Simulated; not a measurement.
# Si2Dy2Ni3, a composed functional: a self-consistent calculation at fixed positions

Program: an electronic-structure code (development build), plane waves with its own PAW datasets. The cell is a known structure type with other elements put in, at an estimated volume. It was generated, and needn't be a real material.

## Input

Lengths are in Å, energies in eV and positions fractional. Keys for the starting density, mixing and convergence are left out.

```yaml
crystal:
  lattice:
    - [0.0, 3.96025947, 0.0]
    - [4.98670129, -1.98012973, 0.0]
    - [1.23883969, 0.0, -6.34961836]
  atoms:
    - { symbol: Si, position: [0.0934, 0.1868, 0.3604] }
    - { symbol: Si, position: [0.9066, 0.8132, 0.6396] }
    - { symbol: Dy, position: [0.61948, 0.23896, 0.67799] }
    - { symbol: Dy, position: [0.38052, 0.76104, 0.32201] }
    - { symbol: Ni, position: [0.0, 0.0, 0.0] }
    - { symbol: Ni, position: [0.3055, 0.611, 0.8662] }
    - { symbol: Ni, position: [0.6945, 0.389, 0.1338] }
kpoints:
  mp_grid: { grid: [5, 4, 3], shift: [0.0, 0.0, 0.5] }
magnetization:
  spin_polarized: false
scf:
  occupations: { method: methfessel_paxton, width: 0.0375 }
  lower_state_search: standard
hamiltonian:
  pseudopotentials: { kind: paw }
  xc: { exchange: r2scan, correlation: pbe }
basis:
  ecutwfc: 500
```

## Result

- Free energy: -40037.6383 eV per cell, -5719.6626 eV per atom (its zero depends on the PAW datasets)
- Energy extrapolated to zero smearing: -40037.6392 eV per cell
- Valence electrons: 102
- k-points at the start of the run: 31
- Spin: not polarised

Electrons near each atom are the smooth valence density's integral over a sphere (radii in Å: Si 1.40, Dy 1.40, Ni 1.38). The spheres may overlap, only waves up to 11 Å⁻¹ are summed, and the values aren't ionic charges.

| Atom | Electrons |
|---|---|
| Si 1 | 3.58 |
| Si 2 | 3.58 |
| Dy 3 | 17.86 |
| Dy 4 | 17.86 |
| Ni 5 | 17.38 |
| Ni 6 | 17.40 |
| Ni 7 | 17.40 |

Long-wave Fourier components of the smooth valence density, as its integral over the cell times exp(-iG·r), in electrons:

| h k l | d, Å | Re | Im |
|---|---|---|---|
| 0 0 1 | 6.350 | 19.9 | 0.00 |
| 0 1 0 | 4.894 | -4.38 | 0.00 |
| 0 1 1 | 4.294 | 7.34 | 0.00 |
| 1 0 0 | 3.671 | -13.3 | 0.00 |
| 1 -1 0 | 3.671 | -13.3 | 0.00 |
| 0 1 -1 | 3.561 | -10.7 | 0.00 |
| 1 0 1 | 3.282 | 17.2 | 0.00 |
| 1 -1 -1 | 3.282 | 17.2 | 0.00 |
| 0 0 2 | 3.175 | -5.68 | 0.00 |
| 1 0 -1 | 3.084 | 11.8 | 0.00 |
| 1 -1 1 | 3.084 | 11.8 | 0.00 |
| 0 1 2 | 2.932 | -20.2 | 0.00 |
| 1 1 0 | 2.518 | 47.4 | 0.00 |
| 1 -2 0 | 2.518 | 47.4 | 0.00 |

This state isn't known to be the ground state.
